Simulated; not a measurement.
# NCr3, PBE: a self-consistent calculation at fixed positions

Program: an electronic-structure code (development build), plane waves with its own PAW datasets. The cell is a known structure type with other elements put in, at an estimated volume. It was generated, and needn't be a real material.

## Input

Lengths are in Å, energies in eV and positions fractional. Keys for the starting density, mixing and convergence are left out.

```yaml
crystal:
  lattice:
    - [3.714372, 0.0, 0.0]
    - [0.0, 3.714372, 0.0]
    - [0.0, 0.0, 3.714372]
  atoms:
    - { symbol: "N", position: [0.0, 0.0, 0.0] }
    - { symbol: Cr, position: [0.5, 0.0, 0.0], spin: 3.0 }
    - { symbol: Cr, position: [0.0, 0.5, 0.0], spin: -3.0 }
    - { symbol: Cr, position: [0.0, 0.0, 0.5], spin: -3.0 }
kpoints:
  mp_grid: { grid: [5, 5, 5], shift: [0.0, 0.0, 0.0] }
magnetization:
  spin_polarized: true
scf:
  occupations: { method: gaussian, width: 0.1258 }
hamiltonian:
  pseudopotentials: { kind: paw }
  xc: pbe
basis:
  ecutwfc: 420
```

## Result

- Free energy: -10515.4588 eV per cell, -2628.8647 eV per atom (its zero depends on the PAW datasets)
- Energy extrapolated to zero smearing: -10515.4384 eV per cell
- Valence electrons: 47
- k-points at the start of the run: 18
- Spin: collinear
- Total spin moment of the cell: about -0.3 μB

Electrons near each atom are the smooth valence density's integral over a sphere (radii in Å: N 1.02, Cr 1.40). The spheres may overlap, only waves up to 11 Å⁻¹ are summed, and the values aren't ionic charges. The spin moments are the program's own, from other spheres that don't overlap.

| Atom | Electrons | Spin moment, μB |
|---|---|---|
| N 1 | 5.54 | 0.01 |
| Cr 2 | 14.18 | 1.28 |
| Cr 3 | 14.19 | -0.78 |
| Cr 4 | 14.19 | -0.78 |

Long-wave Fourier components of the smooth valence density, as its integral over the cell times exp(-iG·r), in electrons:

| h k l | d, Å | Re | Im |
|---|---|---|---|
| 0 0 1 | 3.714 | 14.3 | 0.00 |
| 0 1 0 | 3.714 | 14.3 | 0.00 |
| 1 0 0 | 3.714 | 14.3 | 0.00 |
| 0 1 1 | 2.627 | -5.45 | 0.00 |
| 0 1 -1 | 2.627 | -5.45 | 0.00 |
| 1 0 1 | 2.627 | -5.46 | 0.00 |
| 1 0 -1 | 2.627 | -5.46 | 0.00 |
| 1 1 0 | 2.627 | -5.46 | 0.00 |
| 1 -1 0 | 2.627 | -5.46 | 0.00 |
| 1 1 1 | 2.144 | -18.9 | 0.00 |
| 1 1 -1 | 2.144 | -18.9 | 0.00 |
| 1 -1 1 | 2.144 | -18.9 | 0.00 |
| 1 -1 -1 | 2.144 | -18.9 | 0.00 |
| 0 0 2 | 1.857 | 20.1 | 0.00 |

This state isn't known to be the ground state.
